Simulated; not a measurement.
# Cs2H2, r2SCAN: a self-consistent calculation at fixed positions

Program: an electronic-structure code (development build), plane waves with its own PAW datasets. The cell is disordered. It was generated, and needn't be a real material.

## Input

Lengths are in Å, energies in eV and positions fractional. Keys for the starting density, mixing and convergence are left out.

```yaml
crystal:
  lattice:
    - [5.390552, -0.067781, 0.745077]
    - [0.206438, 6.150076, 0.001578]
    - [-0.404468, 0.200696, 4.223154]
  atoms:
    - { symbol: Cs, position: [0.94408, 0.504432, 0.551297] }
    - { symbol: Cs, position: [0.441278, 0.98429, 0.288065] }
    - { symbol: H, position: [0.850694, 0.076621, 0.795598] }
    - { symbol: H, position: [0.330151, 0.412617, 0.05619] }
kpoints:
  mp_grid: { grid: [4, 3, 4], shift: [0.5, 0.5, 0.5] }
magnetization:
  spin_polarized: false
scf:
  occupations: { method: cold, width: 0.0594 }
  lower_state_search: "off"
hamiltonian:
  pseudopotentials: { kind: paw }
  xc: r2scan
basis:
  ecutwfc: 500
```

## Result

- Free energy: -11404.2789 eV per cell, -2851.0697 eV per atom (its zero depends on the PAW datasets)
- Energy extrapolated to zero smearing: -11404.2789 eV per cell
- Valence electrons: 20
- k-points at the start of the run: 24
- Spin: not polarised

Electrons near each atom are the smooth valence density's integral over a sphere (radii in Å: Cs 1.40, H 0.66). The spheres may overlap, only waves up to 11 Å⁻¹ are summed, and the values aren't ionic charges.

| Atom | Electrons |
|---|---|
| Cs 1 | 6.68 |
| Cs 2 | 6.68 |
| H 3 | 0.59 |
| H 4 | 0.59 |

Long-wave Fourier components of the smooth valence density, as its integral over the cell times exp(-iG·r), in electrons:

| h k l | d, Å | Re | Im |
|---|---|---|---|
| 0 1 0 | 6.146 | 0.01 | -0.32 |
| 1 0 0 | 5.437 | 0.17 | -0.18 |
| 0 0 1 | 4.240 | -4.56 | -2.58 |
| 1 1 0 | 4.111 | -7.87 | -2.12 |
| 1 -1 0 | 4.034 | -7.77 | -1.41 |
| 0 1 1 | 3.563 | 2.93 | -4.86 |
| 0 1 -1 | 3.421 | 1.55 | 2.92 |
| 1 0 1 | 3.411 | -5.58 | 3.74 |
| 1 0 -1 | 3.280 | 0.01 | -6.35 |
| 0 2 0 | 3.073 | 7.18 | 0.51 |
| 1 1 1 | 3.043 | 2.48 | 4.63 |
| 1 -1 1 | 2.925 | 2.88 | 3.56 |
| 1 -1 -1 | 2.921 | 4.82 | 0.09 |
| 1 1 -1 | 2.867 | 4.26 | -0.27 |

This state isn't known to be the ground state.
